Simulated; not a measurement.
# GdB2Ru3, PBE +U: a self-consistent calculation at fixed positions

Program: an electronic-structure code (development build), plane waves with its own PAW datasets. The cell is a known structure type with other elements put in, at an estimated volume. It was generated, and needn't be a real material.

## Input

Lengths are in Å, energies in eV and positions fractional. Keys for the starting density, mixing and convergence are left out.

```yaml
crystal:
  lattice:
    - [5.56955158, 0.0, 0.0]
    - [-2.7847763, 4.82337503, 0.0]
    - [0.0, 0.0, 3.0271495]
  atoms:
    - { symbol: Gd, position: [0.0, 0.0, 0.0] }
    - { symbol: B, position: [0.3333, 0.6667, 0.0] }
    - { symbol: B, position: [0.6666, 0.3333, 0.0] }
    - { symbol: Ru, position: [0.5, 0.0, 0.5] }
    - { symbol: Ru, position: [0.5, 0.5, 0.5] }
    - { symbol: Ru, position: [0.0, 0.5, 0.5] }
kpoints:
  mp_grid: { grid: [4, 4, 6], shift: [0.0, 0.0, 0.5] }
magnetization:
  spin_polarized: true
scf:
  occupations: { method: fermi_dirac }
hamiltonian:
  pseudopotentials: { kind: paw }
  xc: pbe
  hubbard:
    projectors: all-electron-ortho-atomic
    sites: [{ species: Gd, l: f, u: 4.06, j: 0.41 }]
basis:
  ecutwfc: 420
```

## Result

- Free energy: -27282.6239 eV per cell, -4547.1040 eV per atom (its zero depends on the PAW datasets)
- Energy extrapolated to zero smearing: -27282.5464 eV per cell
- Valence electrons: 72
- k-points at the start of the run: 21
- Spin: collinear
- Total spin moment of the cell: about 6.7 μB

Electrons near each atom are the smooth valence density's integral over a sphere (radii in Å: Gd 1.40, B 1.15, Ru 1.40). The spheres may overlap, only waves up to 11 Å⁻¹ are summed, and the values aren't ionic charges. The spin moments are the program's own, from other spheres that don't overlap.

| Atom | Electrons | Spin moment, μB |
|---|---|---|
| Gd 1 | 15.79 | 7.08 |
| B 2 | 3.10 | 0.00 |
| B 3 | 3.10 | 0.00 |
| Ru 4 | 15.44 | -0.13 |
| Ru 5 | 15.44 | -0.13 |
| Ru 6 | 15.44 | -0.13 |

Eigenvalues of the Hubbard occupation matrices (spin up; spin down):

- Gd 1 4f: 1.00 1.00 1.00 1.00 1.00 1.00 1.00; 0.00 0.01 0.01 0.01 0.01 0.01 0.01

Long-wave Fourier components of the smooth valence density, as its integral over the cell times exp(-iG·r), in electrons:

| h k l | d, Å | Re | Im |
|---|---|---|---|
| 0 1 0 | 4.823 | -1.13 | 0.00 |
| 1 -1 0 | 4.823 | -1.13 | 0.00 |
| 1 0 0 | 4.823 | -1.13 | 0.00 |
| 0 0 1 | 3.027 | -15.9 | 0.00 |
| 1 -2 0 | 2.785 | 2.96 | 0.00 |
| 1 1 0 | 2.785 | 2.96 | 0.00 |
| 2 -1 0 | 2.785 | 2.96 | 0.00 |
| 0 1 1 | 2.564 | 16.1 | 0.00 |
| 0 1 -1 | 2.564 | 16.1 | 0.00 |
| 1 0 1 | 2.564 | 16.1 | 0.00 |
| 1 0 -1 | 2.564 | 16.1 | 0.00 |
| 1 -1 1 | 2.564 | 16.1 | 0.00 |
| 1 -1 -1 | 2.564 | 16.1 | 0.00 |
| 0 2 0 | 2.412 | 30.1 | 0.00 |

This state isn't known to be the ground state.
